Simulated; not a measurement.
# Cs3Se2O8H, PBE: a self-consistent calculation at fixed positions

Program: an electronic-structure code (development build), plane waves with its own PAW datasets. The cell is strained, with displaced atoms. It was generated, and needn't be a real material.

## Input

Lengths are in Å, energies in eV and positions fractional. Keys for the starting density, mixing and convergence are left out.

```yaml
crystal:
  lattice:
    - [5.477172, 3.234388, -0.093436]
    - [5.513081, -3.295632, -0.082748]
    - [3.376074, -0.005047, -7.980578]
  atoms:
    - { symbol: Cs, position: [0.004509, 0.99948, 0.997947] }
    - { symbol: Cs, position: [0.195765, 0.216984, 0.385148] }
    - { symbol: Cs, position: [0.803455, 0.796961, 0.604847] }
    - { symbol: Se, position: [0.428186, 0.417742, 0.773919] }
    - { symbol: Se, position: [0.577748, 0.57213, 0.228915] }
    - { symbol: O, position: [0.693499, 0.264964, 0.312675] }
    - { symbol: O, position: [0.718164, 0.310659, 0.689175] }
    - { symbol: O, position: [0.31246, 0.713989, 0.686845] }
    - { symbol: O, position: [0.294175, 0.680291, 0.305414] }
    - { symbol: O, position: [0.375542, 0.407405, 0.968768] }
    - { symbol: O, position: [0.600708, 0.611835, 0.02281] }
    - { symbol: O, position: [0.269762, 0.299169, 0.734026] }
    - { symbol: O, position: [0.706559, 0.711378, 0.258684] }
    - { symbol: H, position: [0.484239, 0.499536, 0.002169] }
kpoints:
  mp_grid: { grid: [4, 3, 3], shift: [0.5, 0.0, 0.5] }
magnetization:
  spin_polarized: false
scf:
  occupations: { method: fermi_dirac }
  lower_state_search: "off"
hamiltonian:
  pseudopotentials: { kind: paw }
  xc: pbe
basis:
  ecutwfc: 420
```

## Result

- Free energy: -32502.7331 eV per cell, -2321.6238 eV per atom (its zero depends on the PAW datasets)
- Energy extrapolated to zero smearing: -32502.7331 eV per cell
- Valence electrons: 108
- k-points at the start of the run: 18
- Spin: not polarised

Electrons near each atom are the smooth valence density's integral over a sphere (radii in Å: Cs 1.40, Se 1.40, O 0.95, H 0.66). The spheres may overlap, only waves up to 11 Å⁻¹ are summed, and the values aren't ionic charges.

| Atom | Electrons |
|---|---|
| Cs 1 | 6.69 |
| Cs 2 | 6.70 |
| Cs 3 | 6.69 |
| Se 4 | 18.43 |
| Se 5 | 18.50 |
| O 6 | 5.68 |
| O 7 | 5.80 |
| O 8 | 5.75 |
| O 9 | 5.88 |
| O 10 | 5.94 |
| O 11 | 5.79 |
| O 12 | 5.69 |
| O 13 | 5.82 |
| H 14 | 0.68 |

Long-wave Fourier components of the smooth valence density, as its integral over the cell times exp(-iG·r), in electrons:

| h k l | d, Å | Re | Im |
|---|---|---|---|
| 0 0 1 | 7.925 | 2.77 | -0.08 |
| 0 1 0 | 5.505 | -33.8 | -0.44 |
| 1 0 0 | 5.447 | -32.1 | -0.43 |
| 1 1 1 | 5.330 | -17.2 | -0.57 |
| 0 1 1 | 5.070 | 9.58 | 0.44 |
| 1 0 1 | 5.042 | 9.74 | -0.32 |
| 1 1 0 | 5.026 | 26.6 | 0.54 |
| 0 1 -1 | 4.119 | -22.4 | 0.98 |
| 1 0 -1 | 4.086 | -22.7 | -1.57 |
| 1 1 2 | 3.995 | -18.9 | 0.31 |
| 0 0 2 | 3.963 | -31.8 | 0.37 |
| 1 1 -1 | 3.632 | 31.8 | -0.33 |
| 0 1 2 | 3.612 | 35.2 | 1.02 |
| 1 0 2 | 3.608 | 34.1 | -0.82 |

This state isn't known to be the ground state.
